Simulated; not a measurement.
# Th2C4, PBE: a self-consistent calculation at fixed positions

Program: an electronic-structure code (development build), plane waves with its own PAW datasets. The cell is strained, with displaced atoms. It was generated, and needn't be a real material.

## Input

Lengths are in Å, energies in eV and positions fractional. Keys for the starting density, mixing and convergence are left out.

```yaml
crystal:
  lattice:
    - [3.235756, 2.096561, 0.008287]
    - [3.259066, -2.132459, -0.009322]
    - [1.579469, -0.035161, -6.335121]
  atoms:
    - { symbol: Th, position: [0.232056, 0.786456, 0.752889] }
    - { symbol: Th, position: [0.809849, 0.19516, 0.243828] }
    - { symbol: C, position: [0.43847, 0.15252, 0.919107] }
    - { symbol: C, position: [0.829475, 0.573934, 0.588354] }
    - { symbol: C, position: [0.57522, 0.836929, 0.088996] }
    - { symbol: C, position: [0.15366, 0.424399, 0.422728] }
kpoints:
  mp_grid: { grid: [5, 5, 3], shift: [0.5, 0.5, 0.5] }
magnetization:
  spin_polarized: false
scf:
  occupations: { method: fermi_dirac }
  lower_state_search: "off"
hamiltonian:
  pseudopotentials: { kind: paw }
  xc: pbe
basis:
  ecutwfc: 420
```

## Result

- Free energy: -27470.5237 eV per cell, -4578.4206 eV per atom (its zero depends on the PAW datasets)
- Energy extrapolated to zero smearing: -27470.4674 eV per cell
- Valence electrons: 40
- k-points at the start of the run: 38
- Spin: not polarised

Electrons near each atom are the smooth valence density's integral over a sphere (radii in Å: Th 1.40, C 1.06). The spheres may overlap, only waves up to 11 Å⁻¹ are summed, and the values aren't ionic charges.

| Atom | Electrons |
|---|---|
| Th 1 | 8.83 |
| Th 2 | 8.76 |
| C 3 | 4.07 |
| C 4 | 4.05 |
| C 5 | 4.08 |
| C 6 | 3.99 |

Long-wave Fourier components of the smooth valence density, as the integral over the cell of the density times exp(-iG·r), in electrons:

| h k l | d, Å | Re | Im |
|---|---|---|---|
| 0 0 1 | 6.335 | 0.48 | 0.07 |
| 0 1 0 | 3.526 | 0.82 | 0.26 |
| 1 0 0 | 3.497 | 0.10 | 0.05 |
| 0 1 1 | 3.286 | -1.31 | -0.64 |
| 1 0 1 | 3.241 | 1.38 | -0.97 |
| 0 0 2 | 3.167 | -3.89 | -0.47 |
| 1 1 0 | 3.151 | -0.03 | -0.85 |
| 1 1 1 | 3.140 | 0.61 | 0.28 |
| 0 1 -1 | 2.910 | 11.6 | 0.52 |
| 1 0 -1 | 2.909 | -11.5 | 1.08 |
| 1 1 -1 | 2.583 | 0.00 | 0.16 |
| 1 1 2 | 2.566 | -12.2 | 0.53 |
| 0 1 2 | 2.543 | 2.06 | -0.20 |
| 1 0 2 | 2.512 | 2.76 | 0.07 |

This state isn't known to be the ground state.
